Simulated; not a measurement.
# Cu4Zr6Ga6, r2SCAN: a self-consistent calculation at fixed positions

Program: an electronic-structure code (development build), plane waves with its own PAW datasets. The cell is a known structure type with other elements put in, at an estimated volume. It was generated, and needn't be a real material.

## Input

Lengths are in Å, energies in eV and positions fractional. Keys for the starting density, mixing and convergence are left out.

```yaml
crystal:
  lattice:
    - [7.92820243, 0.0, 0.0]
    - [-3.96410122, 6.86602786, 0.0]
    - [0.0, 0.0, 5.51405734]
  atoms:
    - { symbol: Cu, position: [0.3333, 0.6667, 0.0] }
    - { symbol: Cu, position: [0.6666, 0.3333, 0.5] }
    - { symbol: Cu, position: [0.6667, 0.3333, 0.0] }
    - { symbol: Cu, position: [0.3334, 0.6667, 0.5] }
    - { symbol: Zr, position: [0.239, 0.0, 0.25] }
    - { symbol: Zr, position: [0.239, 0.239, 0.75] }
    - { symbol: Zr, position: [0.0, 0.239, 0.25] }
    - { symbol: Zr, position: [0.761, 0.0, 0.75] }
    - { symbol: Zr, position: [0.761, 0.761, 0.25] }
    - { symbol: Zr, position: [0.0, 0.761, 0.75] }
    - { symbol: Ga, position: [0.61, 0.0, 0.25] }
    - { symbol: Ga, position: [0.61, 0.61, 0.75] }
    - { symbol: Ga, position: [0.0, 0.61, 0.25] }
    - { symbol: Ga, position: [0.39, 0.0, 0.75] }
    - { symbol: Ga, position: [0.39, 0.39, 0.25] }
    - { symbol: Ga, position: [0.0, 0.39, 0.75] }
kpoints:
  mp_grid: { grid: [3, 3, 3], shift: [0.0, 0.0, 0.0] }
magnetization:
  spin_polarized: false
scf:
  occupations: { method: fermi_dirac }
  lower_state_search: "off"
hamiltonian:
  pseudopotentials: { kind: paw }
  xc: r2scan
basis:
  ecutwfc: 500
```

## Result

- Free energy: -74441.1375 eV per cell, -4652.5711 eV per atom (its zero depends on the PAW datasets)
- Energy extrapolated to zero smearing: -74440.9513 eV per cell
- Valence electrons: 226
- k-points at the start of the run: 10
- Spin: not polarised

Electrons near each atom are the smooth valence density's integral over a sphere (radii in Å: Cu 1.40, Zr 1.40, Ga 1.40). The spheres may overlap, only waves up to 11 Å⁻¹ are summed, and the values aren't ionic charges.

| Atom | Electrons |
|---|---|
| Cu 1 | 18.29 |
| Cu 2 | 18.29 |
| Cu 3 | 18.29 |
| Cu 4 | 18.29 |
| Zr 5 | 9.94 |
| Zr 6 | 9.94 |
| Zr 7 | 9.94 |
| Zr 8 | 9.94 |
| Zr 9 | 9.94 |
| Zr 10 | 9.94 |
| Ga 11 | 12.14 |
| Ga 12 | 12.14 |
| Ga 13 | 12.14 |
| Ga 14 | 12.14 |
| Ga 15 | 12.14 |
| Ga 16 | 12.14 |

Long-wave Fourier components of the smooth valence density, as its integral over the cell times exp(-iG·r), in electrons:

| h k l | d, Å | Re | Im |
|---|---|---|---|
| 0 1 0 | 6.866 | -25.4 | 0.00 |
| 1 0 0 | 6.866 | -25.4 | 0.00 |
| 1 -1 0 | 6.866 | -25.4 | 0.00 |
| 1 1 0 | 3.964 | 23.4 | 0.00 |
| 1 -2 0 | 3.964 | 23.4 | 0.00 |
| 2 -1 0 | 3.964 | 23.4 | 0.00 |
| 0 2 0 | 3.433 | -17.6 | 0.00 |
| 2 0 0 | 3.433 | -17.5 | 0.00 |
| 2 -2 0 | 3.433 | -17.5 | 0.00 |
| 1 1 1 | 3.219 | 19.3 | 0.00 |
| 1 1 -1 | 3.219 | -19.3 | 0.00 |
| 1 -2 1 | 3.219 | 19.3 | 0.00 |
| 1 -2 -1 | 3.219 | -19.3 | 0.00 |
| 2 -1 1 | 3.219 | -19.3 | 0.00 |

This state isn't known to be the ground state.
